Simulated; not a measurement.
# Sc4Ge8, PBE: a self-consistent calculation at fixed positions

Program: an electronic-structure code (development build), plane waves with its own PAW datasets. The cell is a known structure type with other elements put in, then strained and with its atoms displaced. It was generated, and needn't be a real material.

## Input

Lengths are in Å, energies in eV and positions fractional. Keys for the starting density, mixing and convergence are left out.

```yaml
crystal:
  lattice:
    - [-0.058702, 3.953961, -0.091303]
    - [3.772929, -0.058702, -0.069301]
    - [2.111191, 2.282376, -13.915503]
  atoms:
    - { symbol: Sc, position: [0.45225, 0.182521, 0.595823] }
    - { symbol: Sc, position: [0.213937, 0.476531, 0.093647] }
    - { symbol: Sc, position: [0.577186, 0.796248, 0.40603] }
    - { symbol: Sc, position: [0.770932, 0.510836, 0.905501] }
    - { symbol: Ge, position: [0.285471, 0.053465, 0.921463] }
    - { symbol: Ge, position: [0.042949, 0.302526, 0.427095] }
    - { symbol: Ge, position: [0.640624, 0.991385, 0.061183] }
    - { symbol: Ge, position: [0.947606, 0.723553, 0.559041] }
    - { symbol: Ge, position: [0.634697, 0.34462, 0.264069] }
    - { symbol: Ge, position: [0.434682, 0.635047, 0.734535] }
    - { symbol: Ge, position: [0.887127, 0.204547, 0.751362] }
    - { symbol: Ge, position: [0.096101, 0.876624, 0.239546] }
kpoints:
  mp_grid: { grid: [5, 5, 2], shift: [0.0, 0.0, 0.5] }
magnetization:
  spin_polarized: false
scf:
  occupations: { method: fermi_dirac }
  lower_state_search: "off"
hamiltonian:
  pseudopotentials: { kind: paw }
  xc: pbe
basis:
  ecutwfc: 420
```

## Result

- Free energy: -42907.6307 eV per cell, -3575.6359 eV per atom (its zero depends on the PAW datasets)
- Energy extrapolated to zero smearing: -42907.5540 eV per cell
- Valence electrons: 156
- k-points at the start of the run: 25
- Spin: not polarised

Electrons near each atom are the smooth valence density's integral over a sphere (radii in Å: Sc 1.40, Ge 1.40). The spheres may overlap, only waves up to 11 Å⁻¹ are summed, and the values aren't ionic charges.

| Atom | Electrons |
|---|---|
| Sc 1 | 9.81 |
| Sc 2 | 9.84 |
| Sc 3 | 9.85 |
| Sc 4 | 9.86 |
| Ge 5 | 13.12 |
| Ge 6 | 13.16 |
| Ge 7 | 13.16 |
| Ge 8 | 13.17 |
| Ge 9 | 13.03 |
| Ge 10 | 13.09 |
| Ge 11 | 13.07 |
| Ge 12 | 13.03 |

Long-wave Fourier components of the smooth valence density, as its integral over the cell times exp(-iG·r), in electrons:

| h k l | d, Å | Re | Im |
|---|---|---|---|
| 0 0 1 | 13.816 | -1.75 | 0.43 |
| 0 0 2 | 6.908 | -2.68 | 1.56 |
| 0 0 3 | 4.606 | 2.45 | -0.26 |
| 1 0 1 | 3.936 | -11.9 | -7.63 |
| 1 0 0 | 3.883 | 0.09 | 4.66 |
| 0 1 1 | 3.754 | 10.3 | -7.40 |
| 0 1 0 | 3.716 | 3.62 | -6.42 |
| 1 0 2 | 3.695 | 0.42 | 0.54 |
| 1 0 -1 | 3.568 | -11.3 | -0.24 |
| 0 1 2 | 3.536 | 16.8 | 1.61 |
| 0 0 4 | 3.454 | 13.8 | 1.70 |
| 0 1 -1 | 3.443 | 7.56 | -0.23 |
| 1 0 3 | 3.289 | -14.1 | 7.79 |
| 0 1 3 | 3.171 | 0.29 | 4.04 |

This state isn't known to be the ground state.
